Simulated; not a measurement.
# Au4Pd2Sr2, a composed functional: a self-consistent calculation at fixed positions

Program: an electronic-structure code (development build), plane waves with its own PAW datasets. The cell is a known structure type with other elements put in, then strained and with its atoms displaced. It was generated, and needn't be a real material.

## Input

Lengths are in Å, energies in eV and positions fractional. Keys for the starting density, mixing and convergence are left out.

```yaml
crystal:
  lattice:
    - [4.189023, 0.117682, -0.056493]
    - [1.950446, -4.944255, -0.162304]
    - [0.102381, -0.198456, -7.650102]
  atoms:
    - { symbol: Au, position: [0.16472, 0.703508, 0.431427] }
    - { symbol: Au, position: [0.859769, 0.298645, 0.952453] }
    - { symbol: Au, position: [0.802744, 0.309501, 0.542518] }
    - { symbol: Au, position: [0.154501, 0.706555, 0.051139] }
    - { symbol: Pd, position: [0.278929, 0.426714, 0.76497] }
    - { symbol: Pd, position: [0.676354, 0.603012, 0.262113] }
    - { symbol: Sr, position: [0.428723, 0.133909, 0.265785] }
    - { symbol: Sr, position: [0.608939, 0.855904, 0.747775] }
kpoints:
  mp_grid: { grid: [5, 4, 3], shift: [0.0, 0.5, 0.0] }
magnetization:
  spin_polarized: false
scf:
  occupations: { method: fermi_dirac }
  lower_state_search: "off"
hamiltonian:
  pseudopotentials: { kind: paw }
  xc: { exchange: r2scan, correlation: pbe }
basis:
  ecutwfc: 500
```

## Result

- Free energy: -73730.0646 eV per cell, -9216.2581 eV per atom (its zero depends on the PAW datasets)
- Energy extrapolated to zero smearing: -73730.0304 eV per cell
- Valence electrons: 132
- k-points at the start of the run: 30
- Spin: not polarised

Electrons near each atom are the smooth valence density's integral over a sphere (radii in Å: Au 1.40, Pd 1.40, Sr 1.40). The spheres may overlap, only waves up to 11 Å⁻¹ are summed, and the values aren't ionic charges.

| Atom | Electrons |
|---|---|
| Au 1 | 18.08 |
| Au 2 | 17.97 |
| Au 3 | 17.99 |
| Au 4 | 17.97 |
| Pd 5 | 17.55 |
| Pd 6 | 17.72 |
| Sr 7 | 8.18 |
| Sr 8 | 8.14 |

Long-wave Fourier components of the smooth valence density, as its integral over the cell times exp(-iG·r), in electrons:

| h k l | d, Å | Re | Im |
|---|---|---|---|
| 0 0 1 | 7.640 | -0.11 | -3.05 |
| 0 1 0 | 4.992 | -36.0 | 3.27 |
| 0 1 1 | 4.286 | 23.7 | -1.82 |
| 0 1 -1 | 4.079 | -22.9 | 0.98 |
| 1 0 0 | 3.940 | 10.1 | 0.43 |
| 0 0 2 | 3.820 | 5.26 | 8.65 |
| 1 1 0 | 3.780 | 19.2 | 0.89 |
| 1 0 1 | 3.511 | 9.69 | -1.68 |
| 1 0 -1 | 3.493 | 1.52 | -6.83 |
| 1 1 1 | 3.453 | -11.6 | -2.73 |
| 1 1 -1 | 3.327 | 6.56 | 3.38 |
| 0 1 2 | 3.116 | 1.92 | -7.99 |
| 0 1 -2 | 2.958 | 2.69 | -1.09 |
| 1 1 2 | 2.752 | 34.9 | -3.06 |

This state isn't known to be the ground state.
